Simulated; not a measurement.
# Sb4Se4, PBE: a self-consistent calculation at fixed positions

Program: an electronic-structure code (development build), plane waves with its own PAW datasets. The cell is a known structure type with other elements put in, then strained and with its atoms displaced. It was generated, and needn't be a real material.

## Input

Lengths are in Å, energies in eV and positions fractional. Keys for the starting density, mixing and convergence are left out.

```yaml
crystal:
  lattice:
    - [11.938048, 0.090625, 0.773617]
    - [0.031515, 4.064071, -0.002729]
    - [0.317501, -0.003221, 4.531786]
  atoms:
    - { symbol: Sb, position: [0.631157, 0.204394, 0.367722] }
    - { symbol: Sb, position: [0.864186, 0.780775, 0.8502] }
    - { symbol: Sb, position: [0.137872, 0.214328, 0.137061] }
    - { symbol: Sb, position: [0.371957, 0.743594, 0.618793] }
    - { symbol: Se, position: [0.862939, 0.264539, 0.482388] }
    - { symbol: Se, position: [0.64632, 0.772927, 0.031482] }
    - { symbol: Se, position: [0.350597, 0.215526, 0.96713] }
    - { symbol: Se, position: [0.173484, 0.717814, 0.528232] }
kpoints:
  mp_grid: { grid: [2, 5, 4], shift: [0.0, 0.5, 0.0] }
magnetization:
  spin_polarized: false
scf:
  occupations: { method: fermi_dirac }
  lower_state_search: "off"
hamiltonian:
  pseudopotentials: { kind: paw }
  xc: pbe
basis:
  ecutwfc: 420
```

## Result

- Free energy: -47812.1696 eV per cell, -5976.5212 eV per atom (its zero depends on the PAW datasets)
- Energy extrapolated to zero smearing: -47812.0883 eV per cell
- Valence electrons: 124
- k-points at the start of the run: 22
- Spin: not polarised

Electrons near each atom are the smooth valence density's integral over a sphere (radii in Å: Sb 1.40, Se 1.40). The spheres may overlap, only waves up to 11 Å⁻¹ are summed, and the values aren't ionic charges.

| Atom | Electrons |
|---|---|
| Sb 1 | 13.15 |
| Sb 2 | 13.04 |
| Sb 3 | 12.98 |
| Sb 4 | 13.18 |
| Se 5 | 14.98 |
| Se 6 | 15.19 |
| Se 7 | 15.16 |
| Se 8 | 15.06 |

Long-wave Fourier components of the smooth valence density, as its integral over the cell times exp(-iG·r), in electrons:

| h k l | d, Å | Re | Im |
|---|---|---|---|
| 1 0 0 | 11.854 | -2.26 | -2.09 |
| 2 0 0 | 5.927 | -23.5 | 2.28 |
| 0 0 1 | 4.502 | -2.19 | 0.84 |
| 1 0 1 | 4.410 | -4.05 | 2.13 |
| 0 1 0 | 4.064 | 8.01 | 0.40 |
| 1 0 -1 | 4.033 | -15.1 | 0.23 |
| 3 0 0 | 3.951 | -1.28 | 8.80 |
| 1 1 0 | 3.862 | -3.38 | -0.11 |
| 2 0 1 | 3.842 | -31.8 | -4.31 |
| 1 -1 0 | 3.826 | -3.53 | 5.82 |
| 2 1 0 | 3.376 | 4.71 | -5.57 |
| 2 0 -1 | 3.373 | 30.9 | -2.67 |
| 2 -1 0 | 3.328 | -5.73 | 2.05 |
| 3 0 1 | 3.189 | 24.3 | -7.90 |

This state isn't known to be the ground state.
